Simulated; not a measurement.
# Ir4Cm2, PBE: a self-consistent calculation at fixed positions

Program: an electronic-structure code (development build), plane waves with its own PAW datasets. The cell is strained, with displaced atoms. It was generated, and needn't be a real material.

## Input

Lengths are in Å, energies in eV and positions fractional. Keys for the starting density, mixing and convergence are left out.

```yaml
crystal:
  lattice:
    - [-0.033884, 3.833902, 3.870227]
    - [3.867102, -0.044957, 3.8813]
    - [3.821043, 3.798916, 0.001102]
  atoms:
    - { symbol: Ir, position: [0.617276, 0.626833, 0.622958] }
    - { symbol: Ir, position: [0.11579, 0.630713, 0.642373] }
    - { symbol: Ir, position: [0.626811, 0.637114, 0.108181] }
    - { symbol: Ir, position: [0.616205, 0.125751, 0.627126] }
    - { symbol: Cm, position: [0.995862, 8.0e-05, 0.008731] }
    - { symbol: Cm, position: [0.250341, 0.252034, 0.241194] }
kpoints:
  mp_grid: { grid: [4, 4, 4], shift: [0.5, 0.0, 0.0] }
magnetization:
  spin_polarized: false
scf:
  occupations: { method: fermi_dirac }
  lower_state_search: "off"
hamiltonian:
  pseudopotentials: { kind: paw }
  xc: pbe
basis:
  ecutwfc: 420
```

## Result

- Free energy: -80125.3608 eV per cell, -13354.2268 eV per atom (its zero depends on the PAW datasets)
- Energy extrapolated to zero smearing: -80124.7942 eV per cell
- Valence electrons: 104
- k-points at the start of the run: 32
- Spin: not polarised

Electrons near each atom are the smooth valence density's integral over a sphere (radii in Å: Ir 1.40, Cm 1.40). The spheres may overlap, only waves up to 11 Å⁻¹ are summed, and the values aren't ionic charges.

| Atom | Electrons |
|---|---|
| Ir 1 | 15.97 |
| Ir 2 | 15.97 |
| Ir 3 | 15.99 |
| Ir 4 | 15.96 |
| Cm 5 | 15.51 |
| Cm 6 | 15.51 |

Long-wave Fourier components of the smooth valence density, as its integral over the cell times exp(-iG·r), in electrons:

| h k l | d, Å | Re | Im |
|---|---|---|---|
| 0 1 0 | 4.495 | -4.53 | 6.58 |
| 1 0 0 | 4.477 | -5.85 | 5.51 |
| 1 1 1 | 4.425 | -6.75 | -5.09 |
| 0 0 1 | 4.423 | -2.77 | 6.78 |
| 1 1 0 | 3.875 | -1.51 | 0.53 |
| 0 1 1 | 3.860 | -1.89 | -1.06 |
| 1 0 1 | 3.838 | 0.75 | -1.03 |
| 1 -1 0 | 2.751 | 17.3 | 0.05 |
| 1 2 1 | 2.739 | 17.1 | -2.29 |
| 1 0 -1 | 2.731 | 17.2 | 0.69 |
| 0 1 -1 | 2.731 | 17.2 | 1.88 |
| 2 1 1 | 2.724 | 17.1 | 0.56 |
| 1 1 2 | 2.694 | 16.7 | -3.08 |
| 0 2 1 | 2.343 | 18.0 | 16.1 |

This state isn't known to be the ground state.
